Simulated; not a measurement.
# Ga4Se4, RPBE: a self-consistent calculation at fixed positions

Program: an electronic-structure code (development build), plane waves with its own PAW datasets. The cell matches entry 9008968 of the Crystallography Open Database, at 1.019 times its volume per atom.

## Input

Lengths are in Å, energies in eV and positions fractional. Keys for the starting density, mixing and convergence are left out.

```yaml
crystal:
  lattice:
    - [3.765907, 0.0, 0.0]
    - [-1.882954, 3.261374, 0.0]
    - [0.0, 0.0, 16.020704]
  atoms:
    - { symbol: Ga, position: [0.33333, 0.66667, 0.177] }
    - { symbol: Ga, position: [0.66666, 0.33333, 0.677] }
    - { symbol: Ga, position: [0.33333, 0.66667, 0.323] }
    - { symbol: Ga, position: [0.66667, 0.33334, 0.823] }
    - { symbol: Se, position: [0.33333, 0.66667, 0.6] }
    - { symbol: Se, position: [0.66666, 0.33333, 0.1] }
    - { symbol: Se, position: [0.33333, 0.66667, 0.9] }
    - { symbol: Se, position: [0.66667, 0.33334, 0.4] }
kpoints:
  mp_grid: { grid: [6, 6, 2], shift: [0.0, 0.0, 0.0] }
magnetization:
  spin_polarized: false
scf:
  occupations: { method: fermi_dirac }
  lower_state_search: "off"
hamiltonian:
  pseudopotentials: { kind: paw }
  xc: rpbe
basis:
  ecutwfc: 420
```

## Result

- Free energy: -37059.3833 eV per cell, -4632.4229 eV per atom (its zero depends on the PAW datasets)
- Energy extrapolated to zero smearing: -37059.3832 eV per cell
- Valence electrons: 116
- k-points at the start of the run: 14
- Spin: not polarised

Electrons near each atom are the smooth valence density's integral over a sphere (radii in Å: Ga 1.40, Se 1.40). The spheres may overlap, only waves up to 11 Å⁻¹ are summed, and the values aren't ionic charges.

| Atom | Electrons |
|---|---|
| Ga 1 | 12.13 |
| Ga 2 | 12.13 |
| Ga 3 | 12.13 |
| Ga 4 | 12.13 |
| Se 5 | 15.06 |
| Se 6 | 15.06 |
| Se 7 | 15.06 |
| Se 8 | 15.06 |

Long-wave Fourier components of the smooth valence density, as its integral over the cell times exp(-iG·r), in electrons:

| h k l | d, Å | Re | Im |
|---|---|---|---|
| 0 0 2 | 8.010 | -10.9 | 0.00 |
| 0 0 4 | 4.005 | -51.7 | 0.00 |
| 0 1 0 | 3.261 | -42.0 | 0.00 |
| 1 -1 0 | 3.261 | -42.0 | 0.00 |
| 1 0 0 | 3.261 | -42.0 | 0.00 |
| 0 1 1 | 3.196 | 5.99 | 0.00 |
| 0 1 -1 | 3.196 | -5.99 | 0.00 |
| 1 -1 1 | 3.196 | 5.99 | 0.00 |
| 1 -1 -1 | 3.196 | -5.99 | 0.00 |
| 1 0 1 | 3.196 | -5.99 | 0.00 |
| 1 0 -1 | 3.196 | 5.99 | 0.00 |
| 0 1 2 | 3.021 | 4.44 | 0.00 |
| 0 1 -2 | 3.021 | 4.44 | 0.00 |
| 1 -1 2 | 3.021 | 4.44 | 0.00 |

This state isn't known to be the ground state.
